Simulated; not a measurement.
# SnCs2I6, a composed functional: a self-consistent calculation at fixed positions

Program: an electronic-structure code (development build), plane waves with its own PAW datasets. The cell is a known structure type with other elements put in, at an estimated volume. It was generated, and needn't be a real material.

## Input

Lengths are in Å, energies in eV and positions fractional. Keys for the starting density, mixing and convergence are left out.

```yaml
crystal:
  lattice:
    - [0.0, 5.902399, 5.902399]
    - [5.902399, 0.0, 5.902399]
    - [5.902399, 5.902399, 0.0]
  atoms:
    - { symbol: Sn, position: [0.0, 0.0, 0.0] }
    - { symbol: Cs, position: [0.25, 0.25, 0.25] }
    - { symbol: Cs, position: [0.75, 0.75, 0.75] }
    - { symbol: I, position: [0.755, 0.245, 0.245] }
    - { symbol: I, position: [0.245, 0.755, 0.245] }
    - { symbol: I, position: [0.245, 0.755, 0.755] }
    - { symbol: I, position: [0.755, 0.245, 0.755] }
    - { symbol: I, position: [0.245, 0.245, 0.755] }
    - { symbol: I, position: [0.755, 0.755, 0.245] }
kpoints:
  mp_grid: { grid: [3, 3, 3], shift: [0.0, 0.0, 0.0] }
magnetization:
  spin_polarized: false
scf:
  occupations: { method: fermi_dirac, width: 0.0192 }
  lower_state_search: "off"
hamiltonian:
  pseudopotentials: { kind: paw }
  xc: { exchange: r2scan, correlation: pbesol }
basis:
  ecutwfc: 500
```

## Result

- Free energy: -62676.6002 eV per cell, -6964.0667 eV per atom (its zero depends on the PAW datasets)
- Energy extrapolated to zero smearing: -62676.6002 eV per cell
- Valence electrons: 134
- k-points at the start of the run: 4
- Spin: not polarised

Electrons near each atom are the smooth valence density's integral over a sphere (radii in Å: Sn 1.40, Cs 1.40, I 1.40). The spheres may overlap, only waves up to 11 Å⁻¹ are summed, and the values aren't ionic charges.

| Atom | Electrons |
|---|---|
| Sn 1 | 11.98 |
| Cs 2 | 6.68 |
| Cs 3 | 6.68 |
| I 4 | 15.10 |
| I 5 | 15.10 |
| I 6 | 15.10 |
| I 7 | 15.10 |
| I 8 | 15.10 |
| I 9 | 15.10 |

Long-wave Fourier components of the smooth valence density, as its integral over the cell times exp(-iG·r), in electrons:

| h k l | d, Å | Re | Im |
|---|---|---|---|
| 0 0 1 | 6.816 | 15.0 | 0.00 |
| 0 1 0 | 6.816 | 15.0 | 0.00 |
| 1 0 0 | 6.816 | 15.0 | 0.00 |
| 1 1 1 | 6.816 | 15.0 | 0.00 |
| 0 1 1 | 5.902 | 28.0 | 0.00 |
| 1 0 1 | 5.902 | 28.0 | 0.00 |
| 1 1 0 | 5.902 | 28.0 | 0.00 |
| 0 1 -1 | 4.174 | -5.79 | 0.00 |
| 1 0 -1 | 4.174 | -5.79 | 0.00 |
| 1 1 2 | 4.174 | -5.79 | 0.00 |
| 1 2 1 | 4.174 | -5.79 | 0.00 |
| 1 -1 0 | 4.174 | -5.79 | 0.00 |
| 2 1 1 | 4.174 | -5.79 | 0.00 |
| 0 1 2 | 3.559 | 8.42 | 0.00 |

This state isn't known to be the ground state.
